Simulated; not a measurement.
# Cd2Pd2F8, a composed functional: a self-consistent calculation at fixed positions

Program: an electronic-structure code (development build), plane waves with its own PAW datasets. The cell is a known structure type with other elements put in, then strained and with its atoms displaced. It was generated, and needn't be a real material.

## Input

Lengths are in Å, energies in eV and positions fractional. Keys for the starting density, mixing and convergence are left out.

```yaml
crystal:
  lattice:
    - [0.006665, 5.478654, -0.009422]
    - [5.446144, 0.006665, -0.013439]
    - [2.73942, 2.751784, -5.193371]
  atoms:
    - { symbol: Cd, position: [0.246468, 0.269776, 0.50925] }
    - { symbol: Cd, position: [0.759095, 0.749264, 0.504203] }
    - { symbol: Pd, position: [0.467843, 0.99997, 0.994571] }
    - { symbol: Pd, position: [0.01887, 0.497262, 0.019736] }
    - { symbol: F, position: [0.813604, 0.330667, 0.742506] }
    - { symbol: F, position: [0.282501, 0.483614, 0.745901] }
    - { symbol: F, position: [0.457437, 0.007911, 0.724779] }
    - { symbol: F, position: [0.956177, 0.810647, 0.731506] }
    - { symbol: F, position: [0.688906, 0.555601, 0.235811] }
    - { symbol: F, position: [0.21691, 0.694811, 0.222053] }
    - { symbol: F, position: [0.041215, 0.180972, 0.257989] }
    - { symbol: F, position: [0.590877, 0.062255, 0.252005] }
kpoints:
  mp_grid: { grid: [4, 4, 4], shift: [0.0, 0.0, 0.0] }
magnetization:
  spin_polarized: false
scf:
  occupations: { method: tetrahedron }
  lower_state_search: "off"
hamiltonian:
  pseudopotentials: { kind: paw }
  xc: { exchange: r2scan, correlation: pbesol }
basis:
  ecutwfc: 500
```

## Result

- Free energy: -37029.3893 eV per cell, -3085.7824 eV per atom (its zero depends on the PAW datasets)
- Valence electrons: 132
- k-points at the start of the run: 36
- Spin: not polarised

Electrons near each atom are the smooth valence density's integral over a sphere (radii in Å: Cd 1.40, Pd 1.40, F 0.96). The spheres may overlap, only waves up to 11 Å⁻¹ are summed, and the values aren't ionic charges.

| Atom | Electrons |
|---|---|
| Cd 1 | 18.41 |
| Cd 2 | 18.42 |
| Pd 3 | 18.18 |
| Pd 4 | 18.23 |
| F 5 | 6.74 |
| F 6 | 6.86 |
| F 7 | 6.87 |
| F 8 | 6.74 |
| F 9 | 6.79 |
| F 10 | 6.89 |
| F 11 | 6.84 |
| F 12 | 6.71 |

Long-wave Fourier components of the smooth valence density, as its integral over the cell times exp(-iG·r), in electrons:

| h k l | d, Å | Re | Im |
|---|---|---|---|
| 0 0 1 | 5.182 | -4.59 | 0.06 |
| 1 0 1 | 4.851 | 1.07 | -5.95 |
| 1 0 0 | 4.837 | 2.44 | -3.48 |
| 0 1 1 | 4.831 | 1.08 | 1.71 |
| 0 1 0 | 4.811 | -2.39 | -0.81 |
| 1 1 1 | 3.867 | -4.19 | -7.68 |
| 1 -1 0 | 3.858 | -6.47 | 0.93 |
| 1 1 2 | 3.108 | -50.2 | 2.95 |
| 1 -1 -1 | 3.096 | -54.0 | -1.83 |
| 1 -1 1 | 3.093 | -47.0 | -1.50 |
| 1 1 0 | 3.090 | -48.8 | 2.88 |
| 1 0 2 | 2.927 | -1.76 | -7.83 |
| 0 1 2 | 2.924 | 1.33 | 5.02 |
| 1 0 -1 | 2.918 | -2.93 | -3.71 |

This state isn't known to be the ground state.
